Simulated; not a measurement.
# Bi2Se6Yb2, PBE: a self-consistent calculation at fixed positions

Program: an electronic-structure code (development build), plane waves with its own PAW datasets. The cell is a known structure type with other elements put in, then strained and with its atoms displaced. It was generated, and needn't be a real material.

## Input

Lengths are in Å, energies in eV and positions fractional. Keys for the starting density, mixing and convergence are left out.

```yaml
crystal:
  lattice:
    - [3.956319, -0.004223, -0.000456]
    - [1.985081, -6.495375, -0.001165]
    - [0.001131, -0.001417, -9.792752]
  symmetry: { detect: false, time_reversal: true }
  atoms:
    - { symbol: Bi, position: [0.806509, 0.49938, 0.751938] }
    - { symbol: Bi, position: [0.237628, 0.502901, 0.247415] }
    - { symbol: Se, position: [0.349905, 0.266068, 0.946205] }
    - { symbol: Se, position: [0.573506, 0.703869, 0.433318] }
    - { symbol: Se, position: [0.684863, 0.705261, 0.08854] }
    - { symbol: Se, position: [0.306686, 0.328084, 0.572249] }
    - { symbol: Se, position: [0.177825, 0.784511, 0.749535] }
    - { symbol: Se, position: [0.877328, 0.145591, 0.263772] }
    - { symbol: Yb, position: [0.980016, 0.033421, 0.003968], spin: 1.0 }
    - { symbol: Yb, position: [0.999384, 0.008575, 0.48872], spin: 1.0 }
kpoints:
  mp_grid: { grid: [5, 3, 2], shift: [0.5, 0.0, 0.5] }
magnetization:
  spin_polarized: true
scf:
  occupations: { method: fermi_dirac }
  lower_state_search: "off"
hamiltonian:
  pseudopotentials: { kind: paw }
  xc: pbe
basis:
  ecutwfc: 420
```

## Result

- Free energy: -85203.9435 eV per cell, -8520.3944 eV per atom (its zero depends on the PAW datasets)
- Energy extrapolated to zero smearing: -85203.7356 eV per cell
- Valence electrons: 174
- k-points at the start of the run: 15
- Spin: collinear
- Total spin moment of the cell: about 0.7 μB

Electrons near each atom are the smooth valence density's integral over a sphere (radii in Å: Bi 1.40, Se 1.40, Yb 1.40). The spheres may overlap, only waves up to 11 Å⁻¹ are summed, and the values aren't ionic charges. The spin moments are the program's own, from other spheres that don't overlap.

| Atom | Electrons | Spin moment, μB |
|---|---|---|
| Bi 1 | 12.73 | 0.00 |
| Bi 2 | 12.62 | 0.00 |
| Se 3 | 15.22 | 0.02 |
| Se 4 | 15.03 | 0.02 |
| Se 5 | 15.02 | 0.02 |
| Se 6 | 15.06 | 0.01 |
| Se 7 | 15.08 | 0.02 |
| Se 8 | 15.25 | 0.02 |
| Yb 9 | 22.19 | 0.32 |
| Yb 10 | 22.20 | 0.26 |

Long-wave Fourier components of the smooth valence density, as its integral over the cell times exp(-iG·r), in electrons:

| h k l | d, Å | Re | Im |
|---|---|---|---|
| 0 0 1 | 9.793 | -1.21 | -4.68 |
| 0 1 0 | 6.493 | 13.0 | -2.28 |
| 0 1 1 | 5.412 | 1.43 | -12.4 |
| 0 1 -1 | 5.411 | 5.59 | 2.05 |
| 0 0 2 | 4.896 | 24.8 | -0.21 |
| 0 1 2 | 3.910 | 40.2 | -3.22 |
| 0 1 -2 | 3.909 | 34.7 | -18.2 |
| 1 1 0 | 3.787 | 28.0 | -3.38 |
| 1 0 0 | 3.782 | 27.4 | -5.53 |
| 1 1 1 | 3.532 | -10.9 | -1.86 |
| 1 1 -1 | 3.532 | -5.98 | 8.61 |
| 1 0 1 | 3.529 | 19.8 | 7.01 |
| 1 0 -1 | 3.528 | -15.8 | 6.81 |
| 0 0 3 | 3.264 | 1.77 | -6.66 |

This state isn't known to be the ground state.
